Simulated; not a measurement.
# Ti4Zr6Ga6, PBE: a self-consistent calculation at fixed positions

Program: an electronic-structure code (development build), plane waves with its own PAW datasets. The cell is disordered. It was generated, and needn't be a real material.

## Input

Lengths are in Å, energies in eV and positions fractional. Keys for the starting density, mixing and convergence are left out.

```yaml
crystal:
  lattice:
    - [6.684288, 0.323107, -0.495847]
    - [1.458413, 6.592622, -1.772134]
    - [-0.262216, 0.242511, 7.161973]
  atoms:
    - { symbol: Ti, position: [0.95503, 0.494822, 0.653108] }
    - { symbol: Ti, position: [0.27514, 0.413481, 0.936455] }
    - { symbol: Ti, position: [0.105512, 0.070747, 0.608226] }
    - { symbol: Ti, position: [0.330056, 0.946356, 0.009273] }
    - { symbol: Zr, position: [0.006843, 0.293368, 0.139119] }
    - { symbol: Zr, position: [0.385432, 0.622314, 0.681259] }
    - { symbol: Zr, position: [0.762141, 0.727058, 0.09778] }
    - { symbol: Zr, position: [0.641018, 0.440614, 0.349702] }
    - { symbol: Zr, position: [0.37533, 0.193248, 0.404327] }
    - { symbol: Zr, position: [0.660952, 0.102305, 0.935093] }
    - { symbol: Ga, position: [0.065715, 0.908596, 0.23931] }
    - { symbol: Ga, position: [0.223673, 0.560808, 0.320578] }
    - { symbol: Ga, position: [0.921185, 0.785459, 0.462974] }
    - { symbol: Ga, position: [0.712899, 0.23483, 0.629309] }
    - { symbol: Ga, position: [0.423639, 0.798096, 0.310306] }
    - { symbol: Ga, position: [0.015481, 0.846939, 0.8077] }
kpoints:
  mp_grid: { grid: [3, 3, 3], shift: [0.5, 0.5, 0.5] }
magnetization:
  spin_polarized: false
scf:
  occupations: { method: fermi_dirac }
  lower_state_search: "off"
hamiltonian:
  pseudopotentials: { kind: paw }
  xc: pbe
basis:
  ecutwfc: 420
```

## Result

- Free energy: -57795.9773 eV per cell, -3612.2486 eV per atom (its zero depends on the PAW datasets)
- Energy extrapolated to zero smearing: -57795.6924 eV per cell
- Valence electrons: 198
- k-points at the start of the run: 14
- Spin: not polarised

Electrons near each atom are the smooth valence density's integral over a sphere (radii in Å: Ti 1.40, Zr 1.40, Ga 1.40). The spheres may overlap, only waves up to 11 Å⁻¹ are summed, and the values aren't ionic charges.

| Atom | Electrons |
|---|---|
| Ti 1 | 10.86 |
| Ti 2 | 10.76 |
| Ti 3 | 10.95 |
| Ti 4 | 11.06 |
| Zr 5 | 10.23 |
| Zr 6 | 10.12 |
| Zr 7 | 10.07 |
| Zr 8 | 10.34 |
| Zr 9 | 10.24 |
| Zr 10 | 10.11 |
| Ga 11 | 12.52 |
| Ga 12 | 12.64 |
| Ga 13 | 12.45 |
| Ga 14 | 12.34 |
| Ga 15 | 12.58 |
| Ga 16 | 12.47 |

Long-wave Fourier components of the smooth valence density, as its integral over the cell times exp(-iG·r), in electrons:

| h k l | d, Å | Re | Im |
|---|---|---|---|
| 0 0 1 | 6.971 | -12.7 | -12.2 |
| 0 1 0 | 6.569 | 3.67 | 12.8 |
| 1 0 0 | 6.449 | 17.8 | -17.0 |
| 0 1 -1 | 5.373 | -1.59 | -1.40 |
| 1 1 0 | 5.334 | 17.8 | 10.9 |
| 1 0 -1 | 4.855 | 6.43 | -12.1 |
| 1 1 -1 | 4.745 | -1.65 | -9.10 |
| 1 0 1 | 4.622 | -15.1 | 5.20 |
| 0 1 1 | 4.349 | 25.6 | 1.31 |
| 1 -1 0 | 4.107 | -1.28 | -12.1 |
| 1 1 1 | 3.862 | -26.4 | 4.94 |
| 1 -1 1 | 3.703 | -0.31 | 7.39 |
| 0 0 2 | 3.486 | -7.95 | 2.92 |
| 1 -1 -1 | 3.394 | -2.38 | 17.9 |

This state isn't known to be the ground state.
